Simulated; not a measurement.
# Fe2V4O8, r2SCAN: a self-consistent calculation at fixed positions

Program: an electronic-structure code (development build), plane waves with its own PAW datasets. The cell is strained, with displaced atoms. It was generated, and needn't be a real material.

## Input

Lengths are in Å, energies in eV and positions fractional. Keys for the starting density, mixing and convergence are left out.

```yaml
crystal:
  lattice:
    - [0.002641, 4.301669, 4.341608]
    - [4.291387, 0.019746, 4.324503]
    - [4.296405, 4.289582, 0.014728]
  atoms:
    - { symbol: Fe, position: [0.991828, 0.979113, 0.009262] }
    - { symbol: Fe, position: [0.241301, 0.262921, 0.255906] }
    - { symbol: V, position: [0.671973, 0.628634, 0.596151] }
    - { symbol: V, position: [0.133609, 0.63309, 0.618933] }
    - { symbol: V, position: [0.627284, 0.609801, 0.100746] }
    - { symbol: V, position: [0.61614, 0.118716, 0.646797] }
    - { symbol: O, position: [0.417421, 0.362662, 0.378555] }
    - { symbol: O, position: [0.407085, 0.850793, 0.891384] }
    - { symbol: O, position: [0.395893, 0.39251, 0.829912] }
    - { symbol: O, position: [0.842334, 0.40159, 0.847155] }
    - { symbol: O, position: [0.865679, 0.399963, 0.349887] }
    - { symbol: O, position: [0.868448, 0.88267, 0.851666] }
    - { symbol: O, position: [0.376374, 0.834005, 0.394082] }
    - { symbol: O, position: [0.868162, 0.86774, 0.39053] }
kpoints:
  mp_grid: { grid: [4, 4, 4], shift: [0.0, 0.0, 0.5] }
magnetization:
  spin_polarized: false
scf:
  occupations: { method: fermi_dirac }
  lower_state_search: "off"
hamiltonian:
  pseudopotentials: { kind: paw }
  xc: r2scan
basis:
  ecutwfc: 500
```

## Result

- Free energy: -25190.5547 eV per cell, -1799.3253 eV per atom (its zero depends on the PAW datasets)
- Energy extrapolated to zero smearing: -25190.2460 eV per cell
- Valence electrons: 132
- k-points at the start of the run: 32
- Spin: not polarised

Electrons near each atom are the smooth valence density's integral over a sphere (radii in Å: Fe 1.40, V 1.40, O 0.95). The spheres may overlap, only waves up to 11 Å⁻¹ are summed, and the values aren't ionic charges.

| Atom | Electrons |
|---|---|
| Fe 1 | 15.86 |
| Fe 2 | 15.67 |
| V 3 | 12.86 |
| V 4 | 12.46 |
| V 5 | 12.74 |
| V 6 | 12.56 |
| O 7 | 5.73 |
| O 8 | 5.73 |
| O 9 | 5.70 |
| O 10 | 5.76 |
| O 11 | 5.72 |
| O 12 | 5.74 |
| O 13 | 5.69 |
| O 14 | 5.77 |

Long-wave Fourier components of the smooth valence density, as the integral over the cell of the density times exp(-iG·r), in electrons:

| h k l | d, Å | Re | Im |
|---|---|---|---|
| 1 1 1 | 4.981 | -0.56 | -3.18 |
| 1 0 0 | 4.977 | -2.21 | 6.88 |
| 0 0 1 | 4.958 | -3.51 | 2.87 |
| 0 1 0 | 4.950 | -5.24 | 6.04 |
| 1 1 0 | 4.326 | 0.09 | 3.17 |
| 0 1 1 | 4.293 | 0.33 | 2.37 |
| 1 0 1 | 4.286 | -3.89 | -0.62 |
| 2 1 1 | 3.056 | 23.9 | 12.9 |
| 1 0 -1 | 3.048 | 22.2 | 3.41 |
| 1 2 1 | 3.046 | 22.4 | 1.98 |
| 1 1 2 | 3.036 | 23.3 | -5.21 |
| 0 1 -1 | 3.033 | 23.1 | -1.51 |
| 1 -1 0 | 3.030 | 22.9 | -3.73 |
| 2 2 1 | 2.610 | 14.3 | -22.0 |

This state isn't known to be the ground state. Spin polarisation was switched off, and a magnetic state may lie much lower.
